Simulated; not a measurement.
# Li2Mn2O4, r2SCAN with spin-orbit coupling: a self-consistent calculation at fixed positions

Program: an electronic-structure code (development build), plane waves with its own PAW datasets. The cell is strained, with displaced atoms. It was generated, and needn't be a real material.

## Input

Lengths are in Å, energies in eV and positions fractional. Keys for the starting density, mixing and convergence are left out.

```yaml
crystal:
  lattice:
    - [4.687382, 0.004063, -0.022556]
    - [0.005106, 5.933139, 0.097976]
    - [-0.013843, 0.047849, 2.883102]
  atoms:
    - { symbol: Li, position: [0.243926, 0.104357, 0.256033] }
    - { symbol: Li, position: [0.750687, 0.89005, 0.764824] }
    - { symbol: Mn, position: [0.251681, 0.629892, 0.260193], spin: 4.5, spin_axis: [-0.0048, 0.01659, 0.99985] }
    - { symbol: Mn, position: [0.743167, 0.360824, 0.766648], spin: -4.5, spin_axis: [-0.0048, 0.01659, 0.99985] }
    - { symbol: O, position: [0.747838, 0.143725, 0.23283] }
    - { symbol: O, position: [0.256397, 0.857876, 0.747319] }
    - { symbol: O, position: [0.742839, 0.602522, 0.25731] }
    - { symbol: O, position: [0.229038, 0.397261, 0.751351] }
kpoints:
  mp_grid: { grid: [4, 3, 6], shift: [0.5, 0.0, 0.0] }
magnetization:
  noncollinear: true
  spin_orbit: true
scf:
  occupations: { method: fermi_dirac }
hamiltonian:
  pseudopotentials: { kind: paw_fr }
  xc: r2scan
basis:
  ecutwfc: 500
```

## Result

- Free energy: -10496.7370 eV per cell, -1312.0921 eV per atom (its zero depends on the PAW datasets)
- Energy extrapolated to zero smearing: -10496.7355 eV per cell
- Valence electrons: 60
- k-points at the start of the run: 72
- Spin: spinor wavefunctions
- Total spin moment of the cell: about (0.0, 0.0, 0.0) μB

Electrons near each atom are the smooth valence density's integral over a sphere (radii in Å: Li 1.40, Mn 1.40, O 0.95). The spheres may overlap, only waves up to 11 Å⁻¹ are summed, and the values aren't ionic charges. The spin moments are the program's own, under a smooth weight round each atom that overlaps its neighbours', so an atom can show some of a neighbour's spin and they needn't add up to the total.

| Atom | Electrons | Spin moment (x, y, z), μB |
|---|---|---|
| Li 1 | 3.06 | 0.00, 0.00, -0.01 |
| Li 2 | 3.02 | 0.00, 0.00, 0.00 |
| Mn 3 | 14.70 | -0.02, 0.06, 3.51 |
| Mn 4 | 14.81 | 0.02, -0.06, -3.49 |
| O 5 | 5.74 | 0.00, -0.01, -0.41 |
| O 6 | 5.71 | 0.00, 0.01, 0.31 |
| O 7 | 5.69 | 0.00, 0.00, -0.06 |
| O 8 | 5.71 | 0.00, 0.00, 0.11 |

Long-wave Fourier components of the smooth valence density, as the integral over the cell of the density times exp(-iG·r), in electrons:

| h k l | d, Å | Re | Im |
|---|---|---|---|
| 0 1 0 | 5.931 | -15.6 | -0.47 |
| 1 0 0 | 4.687 | -0.40 | 0.04 |
| 1 1 0 | 3.681 | 16.2 | -0.03 |
| 1 -1 0 | 3.674 | -16.3 | 0.77 |
| 0 2 0 | 2.965 | -1.11 | -0.09 |
| 0 0 1 | 2.882 | 0.75 | -0.01 |
| 0 1 1 | 2.626 | 10.6 | -1.16 |
| 0 1 -1 | 2.559 | -9.98 | -1.99 |
| 1 2 0 | 2.508 | -5.91 | -1.02 |
| 1 -2 0 | 2.504 | 6.38 | -1.46 |
| 1 0 -1 | 2.466 | 5.77 | 1.80 |
| 1 0 1 | 2.444 | -5.84 | 2.25 |
| 2 0 0 | 2.344 | -35.0 | -1.77 |
| 1 -1 -1 | 2.299 | -8.12 | 0.31 |

This state isn't known to be the ground state.
